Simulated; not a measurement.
# I6ZrCs2, PBE: a self-consistent calculation at fixed positions

Program: an electronic-structure code (development build), plane waves with its own PAW datasets. The cell is a known structure type with other elements put in, at an estimated volume. It was generated, and needn't be a real material.

## Input

Lengths are in Å, energies in eV and positions fractional. Keys for the starting density, mixing and convergence are left out.

```yaml
crystal:
  lattice:
    - [0.0, 5.819037, 5.819037]
    - [5.819037, 0.0, 5.819037]
    - [5.819037, 5.819037, 0.0]
  atoms:
    - { symbol: I, position: [0.7563, 0.2437, 0.2437] }
    - { symbol: I, position: [0.2437, 0.7563, 0.2437] }
    - { symbol: I, position: [0.2437, 0.7563, 0.7563] }
    - { symbol: I, position: [0.7563, 0.2437, 0.7563] }
    - { symbol: I, position: [0.2437, 0.2437, 0.7563] }
    - { symbol: I, position: [0.7563, 0.7563, 0.2437] }
    - { symbol: Zr, position: [0.0, 0.0, 0.0] }
    - { symbol: Cs, position: [0.25, 0.25, 0.25] }
    - { symbol: Cs, position: [0.75, 0.75, 0.75] }
kpoints:
  mp_grid: { grid: [3, 3, 3], shift: [0.0, 0.0, 0.0] }
magnetization:
  spin_polarized: false
scf:
  occupations: { method: fermi_dirac }
  lower_state_search: "off"
hamiltonian:
  pseudopotentials: { kind: paw }
  xc: pbe
basis:
  ecutwfc: 420
```

## Result

- Free energy: -60614.1986 eV per cell, -6734.9110 eV per atom (its zero depends on the PAW datasets)
- Energy extrapolated to zero smearing: -60614.1985 eV per cell
- Valence electrons: 132
- k-points at the start of the run: 4
- Spin: not polarised

Electrons near each atom are the smooth valence density's integral over a sphere (radii in Å: I 1.40, Zr 1.40, Cs 1.40). The spheres may overlap, only waves up to 11 Å⁻¹ are summed, and the values aren't ionic charges.

| Atom | Electrons |
|---|---|
| I 1 | 15.15 |
| I 2 | 15.15 |
| I 3 | 15.15 |
| I 4 | 15.15 |
| I 5 | 15.15 |
| I 6 | 15.15 |
| Zr 7 | 9.89 |
| Cs 8 | 6.69 |
| Cs 9 | 6.69 |

Long-wave Fourier components of the smooth valence density, as its integral over the cell times exp(-iG·r), in electrons:

| h k l | d, Å | Re | Im |
|---|---|---|---|
| 0 0 1 | 6.719 | 13.6 | 0.00 |
| 0 1 0 | 6.719 | 13.6 | 0.00 |
| 1 0 0 | 6.719 | 13.6 | 0.00 |
| 1 1 1 | 6.719 | 13.6 | 0.00 |
| 0 1 1 | 5.819 | 25.9 | 0.00 |
| 1 0 1 | 5.819 | 25.9 | 0.00 |
| 1 1 0 | 5.819 | 25.9 | 0.00 |
| 0 1 -1 | 4.115 | -7.85 | 0.00 |
| 1 0 -1 | 4.115 | -7.85 | 0.00 |
| 1 1 2 | 4.115 | -7.85 | 0.00 |
| 1 2 1 | 4.115 | -7.85 | 0.00 |
| 1 -1 0 | 4.115 | -7.85 | 0.00 |
| 2 1 1 | 4.115 | -7.85 | 0.00 |
| 0 1 2 | 3.509 | 5.88 | 0.00 |

This state isn't known to be the ground state.
